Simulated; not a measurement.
# Si4Ir4Er4, LDA: a self-consistent calculation at fixed positions

Program: an electronic-structure code (development build), plane waves with its own PAW datasets. The cell is strained, with displaced atoms. It was generated, and needn't be a real material.

## Input

Lengths are in Å, energies in eV and positions fractional. Keys for the starting density, mixing and convergence are left out.

```yaml
crystal:
  lattice:
    - [6.808508, -0.055999, 0.015038]
    - [-0.034585, 4.235985, 0.001022]
    - [0.016623, 0.00183, 7.467071]
  atoms:
    - { symbol: Si, position: [0.24301, 0.297677, 0.361753] }
    - { symbol: Si, position: [0.245623, 0.697677, 0.872456] }
    - { symbol: Si, position: [0.769725, 0.26567, 0.150367] }
    - { symbol: Si, position: [0.738347, 0.799816, 0.644459] }
    - { symbol: Ir, position: [0.150441, 0.279716, 0.075788] }
    - { symbol: Ir, position: [0.330926, 0.779797, 0.546072] }
    - { symbol: Ir, position: [0.642742, 0.274666, 0.454875] }
    - { symbol: Ir, position: [0.849924, 0.763427, 0.945217] }
    - { symbol: Er, position: [0.004586, 0.348031, 0.675608] }
    - { symbol: Er, position: [0.496126, 0.769868, 0.207219] }
    - { symbol: Er, position: [0.567238, 0.179439, 0.826266] }
    - { symbol: Er, position: [0.043682, 0.744528, 0.293869] }
kpoints:
  mp_grid: { grid: [3, 4, 3], shift: [0.5, 0.0, 0.5] }
magnetization:
  spin_polarized: false
scf:
  occupations: { method: fermi_dirac, width: 0.0625 }
  lower_state_search: "off"
hamiltonian:
  pseudopotentials: { kind: paw }
  xc: lda
basis:
  ecutwfc: 420
```

## Result

- Free energy: -96541.9597 eV per cell, -8045.1633 eV per atom (its zero depends on the PAW datasets)
- Energy extrapolated to zero smearing: -96541.4188 eV per cell
- Valence electrons: 172
- k-points at the start of the run: 19
- Spin: not polarised

Electrons near each atom are the smooth valence density's integral over a sphere (radii in Å: Si 1.40, Ir 1.40, Er 1.40). The spheres may overlap, only waves up to 11 Å⁻¹ are summed, and the values aren't ionic charges.

| Atom | Electrons |
|---|---|
| Si 1 | 4.00 |
| Si 2 | 3.48 |
| Si 3 | 3.55 |
| Si 4 | 3.72 |
| Ir 5 | 16.21 |
| Ir 6 | 16.03 |
| Ir 7 | 16.01 |
| Ir 8 | 16.07 |
| Er 9 | 20.25 |
| Er 10 | 20.22 |
| Er 11 | 20.31 |
| Er 12 | 20.48 |

Long-wave Fourier components of the smooth valence density, as its integral over the cell times exp(-iG·r), in electrons:

| h k l | d, Å | Re | Im |
|---|---|---|---|
| 0 0 1 | 7.467 | -1.25 | -4.98 |
| 1 0 0 | 6.808 | 2.36 | 0.26 |
| 1 0 1 | 5.042 | -10.0 | 7.92 |
| 1 0 -1 | 5.020 | 18.3 | 5.30 |
| 0 1 0 | 4.236 | -2.84 | 4.77 |
| 0 0 2 | 3.733 | -12.7 | -1.70 |
| 0 1 1 | 3.685 | 41.8 | -0.44 |
| 0 1 -1 | 3.683 | -29.1 | 0.65 |
| 1 -1 0 | 3.623 | -29.9 | 2.91 |
| 1 1 0 | 3.570 | -8.23 | 4.95 |
| 2 0 0 | 3.404 | 33.8 | -21.7 |
| 1 0 2 | 3.280 | -22.8 | -9.11 |
| 1 0 -2 | 3.267 | 18.6 | 11.0 |
| 1 -1 1 | 3.262 | 27.9 | -8.81 |

This state isn't known to be the ground state.
